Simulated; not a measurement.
# Ge12O24, PBE +U: a self-consistent calculation at fixed positions

Program: an electronic-structure code (development build), plane waves with its own PAW datasets. The cell is a crystal's, with a point defect. It was generated, and needn't be a real material.

## Input

Lengths are in Å, energies in eV and positions fractional. Keys for the starting density, mixing and convergence are left out.

```yaml
crystal:
  lattice:
    - [4.44115951, 4.44115951, 0.0]
    - [-4.44115951, 4.44115951, 0.0]
    - [0.0, 0.0, 8.79349582]
  atoms:
    - { symbol: Ge, position: [0.0, 0.010915089, 0.009281539] }
    - { symbol: Ge, position: [0.0, 0.0, 0.333333333] }
    - { symbol: Ge, position: [0.0, 0.010915089, 0.657385128] }
    - { symbol: Ge, position: [0.5, 0.5, 0.0] }
    - { symbol: Ge, position: [0.5, 0.5, 0.333333333] }
    - { symbol: Ge, position: [0.5, 0.5, 0.666666667] }
    - { symbol: Ge, position: [0.5, 0.0, 0.166666667] }
    - { symbol: Ge, position: [0.5, 0.0, 0.5] }
    - { symbol: Ge, position: [0.5, 0.0, 0.833333333] }
    - { symbol: Ge, position: [0.0, 0.5, 0.166666667] }
    - { symbol: Ge, position: [0.0, 0.5, 0.5] }
    - { symbol: Ge, position: [0.0, 0.483029306, 0.833333333] }
    - { symbol: O, position: [0.304, 0.0, 0.0] }
    - { symbol: O, position: [0.304, 0.0, 0.333333333] }
    - { symbol: O, position: [0.304, 0.0, 0.666666667] }
    - { symbol: O, position: [0.804, 0.5, 0.0] }
    - { symbol: O, position: [0.804, 0.5, 0.333333333] }
    - { symbol: O, position: [0.804, 0.5, 0.666666667] }
    - { symbol: O, position: [0.696, 0.0, 0.0] }
    - { symbol: O, position: [0.696, 0.0, 0.333333333] }
    - { symbol: O, position: [0.696, 0.0, 0.666666667] }
    - { symbol: O, position: [0.196, 0.5, 0.0] }
    - { symbol: O, position: [0.196, 0.5, 0.333333333] }
    - { symbol: O, position: [0.196, 0.5, 0.666666667] }
    - { symbol: O, position: [0.5, 0.696, 0.166666667] }
    - { symbol: O, position: [0.5, 0.696, 0.5] }
    - { symbol: O, position: [0.5, 0.696, 0.833333333] }
    - { symbol: O, position: [0.0, 0.196, 0.166666667] }
    - { symbol: O, position: [0.0, 0.196, 0.5] }
    - { symbol: O, position: [0.0, 0.196, 0.833333333] }
    - { symbol: O, position: [0.5, 0.304, 0.166666667] }
    - { symbol: O, position: [0.5, 0.304, 0.5] }
    - { symbol: O, position: [0.5, 0.304, 0.833333333] }
    - { symbol: O, position: [0.0, 0.804, 0.166666667] }
    - { symbol: O, position: [0.0, 0.804, 0.5] }
    - { symbol: O, position: [0.0, 0.804, 0.833333333], spin: 1.0 }
kpoints:
  mp_grid: { grid: [3, 3, 2], shift: [0.5, 0.5, 0.5] }
magnetization:
  spin_polarized: true
scf:
  occupations: { method: fermi_dirac }
hamiltonian:
  pseudopotentials: { kind: paw }
  xc: pbe
  hubbard:
    projectors: all-electron-ortho-atomic
    sites: [{ species: O, l: p, u_eff: 8.22 }]
basis:
  ecutwfc: 420
total_charge: 1
```

## Result

- Free energy: -65090.7961 eV per cell, -1808.0777 eV per atom (its zero depends on the PAW datasets)
- Energy extrapolated to zero smearing: -65090.7961 eV per cell
- Valence electrons: 311
- k-points at the start of the run: 4
- Spin: collinear

Electrons near each atom are the smooth valence density's integral over a sphere (radii in Å: Ge 1.40, O 0.95). The spheres may overlap, only waves up to 11 Å⁻¹ are summed, and the values aren't ionic charges. The spin moments are the program's own, from other spheres that don't overlap.

| Atom | Electrons | Spin moment, μB |
|---|---|---|
| Ge 1 | 14.11 | 0.00 |
| Ge 2 | 14.03 | 0.00 |
| Ge 3 | 14.11 | 0.00 |
| Ge 4 | 14.03 | 0.00 |
| Ge 5 | 14.02 | 0.00 |
| Ge 6 | 14.03 | 0.00 |
| Ge 7 | 14.02 | 0.00 |
| Ge 8 | 14.02 | 0.00 |
| Ge 9 | 14.03 | 0.00 |
| Ge 10 | 14.02 | 0.00 |
| Ge 11 | 14.02 | 0.00 |
| Ge 12 | 14.11 | 0.00 |
| O 13 | 5.88 | 0.01 |
| O 14 | 5.88 | 0.00 |
| O 15 | 5.88 | 0.01 |
| O 16 | 5.87 | 0.00 |
| O 17 | 5.87 | 0.00 |
| O 18 | 5.87 | 0.00 |
| O 19 | 5.88 | 0.01 |
| O 20 | 5.88 | 0.00 |
| O 21 | 5.88 | 0.01 |
| O 22 | 5.87 | 0.00 |
| O 23 | 5.87 | 0.00 |
| O 24 | 5.87 | 0.00 |
| O 25 | 5.88 | 0.00 |
| O 26 | 5.88 | 0.00 |
| O 27 | 5.88 | 0.00 |
| O 28 | 5.92 | 0.00 |
| O 29 | 5.92 | 0.00 |
| O 30 | 5.91 | 0.00 |
| O 31 | 5.88 | 0.00 |
| O 32 | 5.88 | 0.00 |
| O 33 | 5.88 | 0.00 |
| O 34 | 5.88 | 0.00 |
| O 35 | 5.88 | 0.00 |
| O 36 | 5.54 | 0.83 |

Long-wave Fourier components of the smooth valence density, as its integral over the cell times exp(-iG·r), in electrons:

| h k l | d, Å | Re | Im |
|---|---|---|---|
| 0 0 1 | 8.793 | -0.78 | -1.35 |
| 0 1 0 | 6.281 | -0.12 | -3.16 |
| 1 0 0 | 6.281 | -0.30 | 0.00 |
| 0 1 1 | 5.111 | 1.29 | -2.20 |
| 0 1 -1 | 5.111 | -2.56 | -0.02 |
| 1 0 1 | 5.111 | -0.72 | -1.25 |
| 1 0 -1 | 5.111 | -0.72 | 1.25 |
| 1 1 0 | 4.441 | -0.08 | -2.91 |
| 1 -1 0 | 4.441 | -0.08 | 2.91 |
| 0 0 2 | 4.397 | 1.23 | -2.13 |
| 1 1 1 | 3.964 | 1.19 | -2.02 |
| 1 1 -1 | 3.964 | -2.35 | -0.02 |
| 1 -1 1 | 3.964 | -2.35 | 0.02 |
| 1 -1 -1 | 3.964 | 1.19 | 2.02 |

This state isn't known to be the ground state.
